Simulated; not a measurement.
# Cs2H6B6, r2SCAN: a self-consistent calculation at fixed positions

Program: an electronic-structure code (development build), plane waves with its own PAW datasets. The cell is disordered. It was generated, and needn't be a real material.

## Input

Lengths are in Å, energies in eV and positions fractional. Keys for the starting density, mixing and convergence are left out.

```yaml
crystal:
  lattice:
    - [5.742478, 0.245939, 1.083647]
    - [-0.659039, 5.853209, -0.137142]
    - [-1.390706, -0.02384, 6.703564]
  atoms:
    - { symbol: Cs, position: [0.337593, 0.768179, 0.294518] }
    - { symbol: Cs, position: [0.573038, 0.281317, 0.876818] }
    - { symbol: H, position: [0.134495, 0.906109, 0.656145] }
    - { symbol: H, position: [0.714507, 0.26892, 0.2838] }
    - { symbol: H, position: [0.050381, 0.43538, 0.821898] }
    - { symbol: H, position: [0.14406, 0.431183, 0.017445] }
    - { symbol: H, position: [0.762011, 0.995116, 0.511064] }
    - { symbol: H, position: [0.305171, 0.222921, 0.479725] }
    - { symbol: B, position: [0.823537, 0.543365, 0.375308] }
    - { symbol: B, position: [0.263283, 0.714302, 0.823679] }
    - { symbol: B, position: [0.849744, 0.904912, 0.11223] }
    - { symbol: B, position: [0.616701, 0.784262, 0.703418] }
    - { symbol: B, position: [0.017681, 0.293377, 0.229156] }
    - { symbol: B, position: [0.94387, 0.649632, 0.664066] }
kpoints:
  mp_grid: { grid: [3, 3, 3], shift: [0.5, 0.0, 0.0] }
magnetization:
  spin_polarized: false
scf:
  occupations: { method: fermi_dirac, width: 0.0874 }
  lower_state_search: "off"
hamiltonian:
  pseudopotentials: { kind: paw }
  xc: r2scan
basis:
  ecutwfc: 500
```

## Result

- Free energy: -12384.4074 eV per cell, -884.6005 eV per atom (its zero depends on the PAW datasets)
- Energy extrapolated to zero smearing: -12384.3416 eV per cell
- Valence electrons: 42
- k-points at the start of the run: 14
- Spin: not polarised

Electrons near each atom are the smooth valence density's integral over a sphere (radii in Å: Cs 1.40, H 0.66, B 1.15). The spheres may overlap, only waves up to 11 Å⁻¹ are summed, and the values aren't ionic charges.

| Atom | Electrons |
|---|---|
| Cs 1 | 6.72 |
| Cs 2 | 6.70 |
| H 3 | 0.52 |
| H 4 | 0.53 |
| H 5 | 0.52 |
| H 6 | 0.55 |
| H 7 | 0.50 |
| H 8 | 0.51 |
| B 9 | 2.15 |
| B 10 | 2.16 |
| B 11 | 1.93 |
| B 12 | 2.13 |
| B 13 | 2.10 |
| B 14 | 2.26 |

Long-wave Fourier components of the smooth valence density, as its integral over the cell times exp(-iG·r), in electrons:

| h k l | d, Å | Re | Im |
|---|---|---|---|
| 0 0 1 | 6.845 | 1.26 | -0.47 |
| 0 1 0 | 5.876 | -2.91 | 4.41 |
| 1 0 0 | 5.833 | -2.57 | 0.37 |
| 1 0 -1 | 4.481 | 0.93 | 3.33 |
| 0 1 -1 | 4.469 | -2.26 | -3.75 |
| 0 1 1 | 4.448 | 1.25 | -6.28 |
| 1 0 1 | 4.400 | -4.54 | -2.10 |
| 1 -1 0 | 4.298 | -6.69 | -0.99 |
| 1 1 0 | 3.997 | 2.59 | 0.82 |
| 1 -1 -1 | 3.657 | -4.96 | -1.55 |
| 1 -1 1 | 3.624 | 4.48 | 1.63 |
| 1 1 -1 | 3.476 | 8.12 | 5.47 |
| 1 1 1 | 3.428 | -2.75 | 2.41 |
| 0 0 2 | 3.423 | -6.19 | 4.63 |

This state isn't known to be the ground state.
